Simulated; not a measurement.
# Cs2Cl6Sn, LDA: a self-consistent calculation at fixed positions

Program: an electronic-structure code (development build), plane waves with its own PAW datasets. The cell is strained, with displaced atoms. It was generated, and needn't be a real material.

## Input

Lengths are in Å, energies in eV and positions fractional. Keys for the starting density, mixing and convergence are left out.

```yaml
crystal:
  lattice:
    - [0.006313, 5.182161, 5.078415]
    - [5.201372, -0.052828, 5.137555]
    - [4.9759, 5.01583, 0.172645]
  atoms:
    - { symbol: Cs, position: [0.271239, 0.220489, 0.242368] }
    - { symbol: Cs, position: [0.756048, 0.733563, 0.722294] }
    - { symbol: Cl, position: [0.75552, 0.262461, 0.207686] }
    - { symbol: Cl, position: [0.221988, 0.782533, 0.231388] }
    - { symbol: Cl, position: [0.237512, 0.777017, 0.723194] }
    - { symbol: Cl, position: [0.726641, 0.263284, 0.765009] }
    - { symbol: Cl, position: [0.234861, 0.229346, 0.782373] }
    - { symbol: Cl, position: [0.784547, 0.752036, 0.233902] }
    - { symbol: Sn, position: [0.999188, 0.978392, 0.017146] }
kpoints:
  mp_grid: { grid: [3, 3, 3], shift: [0.0, 0.5, 0.5] }
magnetization:
  spin_polarized: false
scf:
  occupations: { method: fermi_dirac }
  lower_state_search: "off"
hamiltonian:
  pseudopotentials: { kind: paw }
  xc: lda
basis:
  ecutwfc: 420
```

## Result

- Free energy: -23166.5741 eV per cell, -2574.0638 eV per atom (its zero depends on the PAW datasets)
- Energy extrapolated to zero smearing: -23166.5741 eV per cell
- Valence electrons: 74
- k-points at the start of the run: 14
- Spin: not polarised

Electrons near each atom are the smooth valence density's integral over a sphere (radii in Å: Cs 1.40, Cl 1.28, Sn 1.40). The spheres may overlap, only waves up to 11 Å⁻¹ are summed, and the values aren't ionic charges.

| Atom | Electrons |
|---|---|
| Cs 1 | 6.68 |
| Cs 2 | 6.68 |
| Cl 3 | 6.20 |
| Cl 4 | 6.29 |
| Cl 5 | 6.17 |
| Cl 6 | 6.15 |
| Cl 7 | 6.19 |
| Cl 8 | 6.29 |
| Sn 9 | 12.52 |

Long-wave Fourier components of the smooth valence density, as the integral over the cell of the density times exp(-iG·r), in electrons:

| h k l | d, Å | Re | Im |
|---|---|---|---|
| 0 1 0 | 5.990 | 14.2 | 1.32 |
| 1 1 1 | 5.910 | 14.6 | 0.57 |
| 1 0 0 | 5.895 | 13.7 | 0.07 |
| 0 0 1 | 5.645 | 14.1 | -1.11 |
| 1 0 1 | 5.121 | 10.2 | -1.96 |
| 0 1 1 | 5.078 | 10.6 | -5.08 |
| 1 1 0 | 5.017 | 10.5 | -0.03 |
| 1 -1 0 | 3.687 | 8.89 | -8.19 |
| 1 2 1 | 3.655 | 8.24 | 3.19 |
| 2 1 1 | 3.627 | 8.96 | 1.53 |
| 0 1 -1 | 3.542 | 8.16 | 0.04 |
| 1 1 2 | 3.529 | 8.53 | -2.52 |
| 1 0 -1 | 3.488 | 8.63 | 2.47 |
| 0 2 1 | 3.132 | 7.11 | 1.32 |

This state isn't known to be the ground state.
